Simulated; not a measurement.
# Ga2V2Ho, r2SCAN: a self-consistent calculation at fixed positions

Program: an electronic-structure code (development build), plane waves with its own PAW datasets. The cell is a known structure type with other elements put in, at an estimated volume. It was generated, and needn't be a real material.

## Input

Lengths are in Å, energies in eV and positions fractional. Keys for the starting density, mixing and convergence are left out.

```yaml
crystal:
  lattice:
    - [0.0, 3.97736251, 0.0]
    - [3.97736251, 0.0, 0.0]
    - [1.98868076, 1.98868076, -5.31423861]
  atoms:
    - { symbol: Ga, position: [0.375, 0.375, 0.25] }
    - { symbol: Ga, position: [0.625, 0.625, 0.75] }
    - { symbol: V, position: [0.75, 0.25, 0.5] }
    - { symbol: V, position: [0.25, 0.75, 0.5] }
    - { symbol: Ho, position: [0.0, 0.0, 0.0] }
kpoints:
  mp_grid: { grid: [5, 5, 4], shift: [0.5, 0.5, 0.0] }
magnetization:
  spin_polarized: false
scf:
  occupations: { method: fermi_dirac, width: 0.0293 }
  lower_state_search: standard
hamiltonian:
  pseudopotentials: { kind: paw }
  xc: r2scan
basis:
  ecutwfc: 500
```

## Result

- Free energy: -24742.7541 eV per cell, -4948.5508 eV per atom (its zero depends on the PAW datasets)
- Energy extrapolated to zero smearing: -24742.7147 eV per cell
- Valence electrons: 73
- k-points at the start of the run: 33
- Spin: not polarised

Electrons near each atom are the smooth valence density's integral over a sphere (radii in Å: Ga 1.40, V 1.40, Ho 1.40). The spheres may overlap, only waves up to 11 Å⁻¹ are summed, and the values aren't ionic charges.

| Atom | Electrons |
|---|---|
| Ga 1 | 12.66 |
| Ga 2 | 12.66 |
| V 3 | 12.40 |
| V 4 | 12.40 |
| Ho 5 | 18.86 |

Long-wave Fourier components of the smooth valence density, as its integral over the cell times exp(-iG·r), in electrons:

| h k l | d, Å | Re | Im |
|---|---|---|---|
| 0 0 1 | 5.314 | -4.47 | 0.00 |
| 0 1 0 | 3.725 | 1.05 | 0.00 |
| 0 1 1 | 3.725 | 1.04 | 0.00 |
| 1 0 0 | 3.725 | 1.05 | 0.00 |
| 1 0 1 | 3.725 | 1.04 | 0.00 |
| 1 -1 0 | 2.812 | 14.7 | 0.00 |
| 1 1 1 | 2.812 | 14.7 | 0.00 |
| 0 0 2 | 2.657 | 10.3 | 0.00 |
| 0 1 2 | 2.646 | 24.3 | 0.00 |
| 0 1 -1 | 2.646 | 24.3 | 0.00 |
| 1 0 2 | 2.646 | 24.3 | 0.00 |
| 1 0 -1 | 2.646 | 24.3 | 0.00 |
| 1 1 0 | 2.486 | 25.8 | 0.00 |
| 1 1 2 | 2.486 | 25.8 | 0.00 |

This state isn't known to be the ground state.
